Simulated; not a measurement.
# O4Cl4Ti4, r2SCAN +U: a self-consistent calculation at fixed positions

Program: an electronic-structure code (development build), plane waves with its own PAW datasets. The cell matches entry 1534961 of the Crystallography Open Database, at 0.997 times its volume per atom.

## Input

Lengths are in Å, energies in eV and positions fractional. Keys for the starting density, mixing and convergence are left out.

```yaml
crystal:
  lattice:
    - [3.78167473, 3.35716027, 0.0]
    - [3.78167473, -3.35716027, 0.0]
    - [0.0, 0.0, 8.03580909]
  atoms:
    - { symbol: O, position: [0.25, 0.5, 0.9446] }
    - { symbol: O, position: [0.75, 0.0, 0.9446] }
    - { symbol: O, position: [0.25, 0.0, 0.0554] }
    - { symbol: O, position: [0.75, 0.5, 0.0554] }
    - { symbol: Cl, position: [0.25, 0.0, 0.66804] }
    - { symbol: Cl, position: [0.75, 0.5, 0.66804] }
    - { symbol: Cl, position: [0.25, 0.5, 0.33196] }
    - { symbol: Cl, position: [0.75, 0.0, 0.33196] }
    - { symbol: Ti, position: [0.0, 0.25, 0.88068], spin: 1.0 }
    - { symbol: Ti, position: [0.5, 0.75, 0.88068], spin: 1.0 }
    - { symbol: Ti, position: [0.0, 0.75, 0.11932], spin: 1.0 }
    - { symbol: Ti, position: [0.5, 0.25, 0.11932], spin: 1.0 }
kpoints:
  mp_grid: { grid: [4, 4, 3], shift: [0.0, 0.0, 0.5] }
magnetization:
  spin_polarized: true
scf:
  occupations: { method: fermi_dirac, width: 0.1321 }
hamiltonian:
  pseudopotentials: { kind: paw }
  xc: r2scan
  hubbard:
    projectors: all-electron-ortho-atomic
    sites:
      - { species: Ti, l: d, u_eff: 3.87 }
      - { species: O, l: p, u_eff: 1.25 }
basis:
  ecutwfc: 500
```

## Result

- Free energy: -16636.3435 eV per cell, -1386.3620 eV per atom (its zero depends on the PAW datasets)
- Energy extrapolated to zero smearing: -16636.3435 eV per cell
- Valence electrons: 100
- k-points at the start of the run: 26 (the crystal's symmetry wasn't imposed)
- Spin: collinear
- Total spin moment of the cell: about 0.0 μB

Electrons near each atom are the smooth valence density's integral over a sphere (radii in Å: O 0.95, Cl 1.28, Ti 1.40). The spheres may overlap, only waves up to 11 Å⁻¹ are summed, and the values aren't ionic charges. The spin moments are the program's own, from other spheres that don't overlap.

| Atom | Electrons | Spin moment, μB |
|---|---|---|
| O 1 | 5.87 | 0.00 |
| O 2 | 5.87 | 0.00 |
| O 3 | 5.87 | 0.00 |
| O 4 | 5.87 | 0.00 |
| Cl 5 | 6.32 | 0.00 |
| Cl 6 | 6.32 | 0.00 |
| Cl 7 | 6.32 | 0.00 |
| Cl 8 | 6.32 | 0.00 |
| Ti 9 | 11.21 | 0.70 |
| Ti 10 | 11.21 | -0.70 |
| Ti 11 | 11.21 | 0.70 |
| Ti 12 | 11.21 | -0.70 |

Long-wave Fourier components of the smooth valence density, as its integral over the cell times exp(-iG·r), in electrons:

| h k l | d, Å | Re | Im |
|---|---|---|---|
| 0 0 1 | 8.036 | 41.0 | 0.00 |
| 0 0 2 | 4.018 | 8.51 | 0.00 |
| 1 1 1 | 3.422 | 29.3 | 0.00 |
| 1 1 -1 | 3.422 | -29.3 | 0.00 |
| 1 -1 1 | 3.098 | -13.3 | 0.00 |
| 1 -1 -1 | 3.098 | 13.3 | 0.00 |
| 1 1 2 | 2.754 | 5.39 | 0.00 |
| 1 1 -2 | 2.754 | -5.39 | 0.00 |
| 0 0 3 | 2.679 | 4.00 | 0.00 |
| 1 -1 2 | 2.576 | -44.8 | 0.00 |
| 1 -1 -2 | 2.576 | 44.8 | 0.00 |
| 0 2 0 | 2.511 | 1.55 | 0.00 |
| 2 0 0 | 2.511 | -1.54 | 0.00 |
| 0 2 1 | 2.396 | -7.44 | 0.00 |

This state isn't known to be the ground state.
